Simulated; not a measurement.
# Ho4Se4S, PBE: a self-consistent calculation at fixed positions

Program: an electronic-structure code (development build), plane waves with its own PAW datasets. The cell is a crystal's, with a point defect. It was generated, and needn't be a real material.

## Input

Lengths are in Å, energies in eV and positions fractional. Keys for the starting density, mixing and convergence are left out.

```yaml
crystal:
  lattice:
    - [-2.93797, -0.035821, 2.908325]
    - [2.808705, -5.751767, 2.850702]
    - [2.881263, 5.752684, 2.779976]
  atoms:
    - { symbol: Ho, position: [0.036368, 0.011143, 0.977271] }
    - { symbol: Ho, position: [0.042777, 0.487631, 0.496464] }
    - { symbol: Ho, position: [0.577554, 0.986368, 0.511754] }
    - { symbol: Ho, position: [0.467621, 0.484358, 0.033459] }
    - { symbol: Se, position: [0.060636, 0.259337, 0.746422] }
    - { symbol: Se, position: [0.0091, 0.754895, 0.241475] }
    - { symbol: Se, position: [0.536339, 0.235258, 0.25322] }
    - { symbol: Se, position: [0.478326, 0.753205, 0.755109] }
    - { symbol: S, position: [0.553054, 0.418576, 0.644059] }
kpoints:
  mp_grid: { grid: [4, 3, 3], shift: [0.0, 0.0, 0.5] }
magnetization:
  spin_polarized: false
scf:
  occupations: { method: fermi_dirac }
  lower_state_search: "off"
hamiltonian:
  pseudopotentials: { kind: paw }
  xc: pbe
basis:
  ecutwfc: 420
```

## Result

- Free energy: -68057.6975 eV per cell, -7561.9664 eV per atom (its zero depends on the PAW datasets)
- Energy extrapolated to zero smearing: -68056.4876 eV per cell
- Valence electrons: 154
- k-points at the start of the run: 19
- Spin: not polarised

Electrons near each atom are the smooth valence density's integral over a sphere (radii in Å: Ho 1.40, Se 1.40, S 1.32). The spheres may overlap, only waves up to 11 Å⁻¹ are summed, and the values aren't ionic charges.

| Atom | Electrons |
|---|---|
| Ho 1 | 19.05 |
| Ho 2 | 19.35 |
| Ho 3 | 19.07 |
| Ho 4 | 19.16 |
| Se 5 | 15.35 |
| Se 6 | 15.22 |
| Se 7 | 15.28 |
| Se 8 | 15.39 |
| S 9 | 5.96 |

Long-wave Fourier components of the smooth valence density, as its integral over the cell times exp(-iG·r), in electrons:

| h k l | d, Å | Re | Im |
|---|---|---|---|
| 0 0 1 | 6.571 | -3.05 | 3.71 |
| 0 1 0 | 6.570 | -3.15 | -5.47 |
| 0 1 -1 | 5.752 | 1.37 | -2.41 |
| 1 0 0 | 4.133 | -2.96 | -6.80 |
| 0 1 1 | 4.002 | 3.71 | 2.48 |
| 1 0 -1 | 3.528 | -5.59 | -10.5 |
| 1 1 0 | 3.501 | 2.30 | 10.5 |
| 1 -1 0 | 3.496 | 2.96 | 9.72 |
| 1 0 1 | 3.470 | 7.41 | -9.63 |
| 0 1 -2 | 3.458 | 1.28 | -12.1 |
| 0 2 -1 | 3.458 | 2.66 | -6.84 |
| 1 1 -1 | 3.385 | 7.38 | -3.17 |
| 1 -1 1 | 3.329 | 9.71 | -6.60 |
| 0 0 2 | 3.285 | 8.93 | -6.82 |

This state isn't known to be the ground state.
